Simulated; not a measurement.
# LuFe2O4, r2SCAN: a self-consistent calculation at fixed positions

Program: an electronic-structure code (development build), plane waves with its own PAW datasets. The cell is a slab in vacuum. It was generated, and needn't be a real material.

## Input

Lengths are in Å, energies in eV and positions fractional. Keys for the starting density, mixing and convergence are left out.

```yaml
crystal:
  lattice:
    - [3.585083, 0.0, 0.0]
    - [-1.716492, 8.671983, 0.0]
    - [0.0, 0.0, 19.12279746]
  atoms:
    - { symbol: Lu, position: [0.178847, 0.974113, 0.50942614] }
    - { symbol: Fe, position: [0.642107, 0.616396, 0.53550164] }
    - { symbol: Fe, position: [0.949844, 0.318614, 0.45533469] }
    - { symbol: O, position: [0.436031, 0.37392, 0.52275346] }
    - { symbol: O, position: [0.021639, 0.607923, 0.47825399] }
    - { symbol: O, position: [0.642891, 0.830923, 0.55550437] }
    - { symbol: O, position: [0.79898, 0.12137, 0.44449564] }
kpoints:
  mp_grid: { grid: [5, 2, 1], shift: [0.0, 0.0, 0.0] }
magnetization:
  spin_polarized: false
scf:
  occupations: { method: methfessel_paxton, width: 0.0528 }
  lower_state_search: "off"
hamiltonian:
  pseudopotentials: { kind: paw }
  xc: r2scan
efield:
  axis: 3
  dipole_correction: true
basis:
  ecutwfc: 500
```

## Result

- Free energy: -25982.5399 eV per cell, -3711.7914 eV per atom (its zero depends on the PAW datasets)
- Energy extrapolated to zero smearing: -25982.5388 eV per cell
- Valence electrons: 81
- k-points at the start of the run: 6
- Spin: not polarised

Electrons near each atom are the smooth valence density's integral over a sphere (radii in Å: Lu 1.40, Fe 1.40, O 0.95). The spheres may overlap, only waves up to 11 Å⁻¹ are summed, and the values aren't ionic charges.

| Atom | Electrons |
|---|---|
| Lu 1 | 22.56 |
| Fe 2 | 15.81 |
| Fe 3 | 15.60 |
| O 4 | 5.46 |
| O 5 | 5.54 |
| O 6 | 5.63 |
| O 7 | 5.66 |

Long-wave Fourier components of the smooth valence density, as its integral over the cell times exp(-iG·r), in electrons:

| h k l | d, Å | Re | Im |
|---|---|---|---|
| 0 0 1 | 19.123 | -78.3 | 0.60 |
| 0 0 2 | 9.561 | 70.6 | -1.31 |
| 0 1 0 | 8.672 | 3.74 | 0.70 |
| 0 1 1 | 7.898 | -12.1 | -0.76 |
| 0 1 -1 | 7.898 | 4.44 | -1.05 |
| 0 1 2 | 6.423 | 19.4 | 1.15 |
| 0 1 -2 | 6.423 | -11.3 | 1.80 |
| 0 0 3 | 6.374 | -59.2 | 2.22 |
| 0 1 3 | 5.136 | -24.8 | -1.74 |
| 0 1 -3 | 5.136 | 15.8 | -2.87 |
| 0 0 4 | 4.781 | 45.9 | -3.35 |
| 0 2 0 | 4.336 | 10.2 | 2.79 |
| 0 2 1 | 4.229 | -10.4 | -0.23 |
| 0 2 -1 | 4.229 | -10.7 | -5.19 |

This state isn't known to be the ground state.
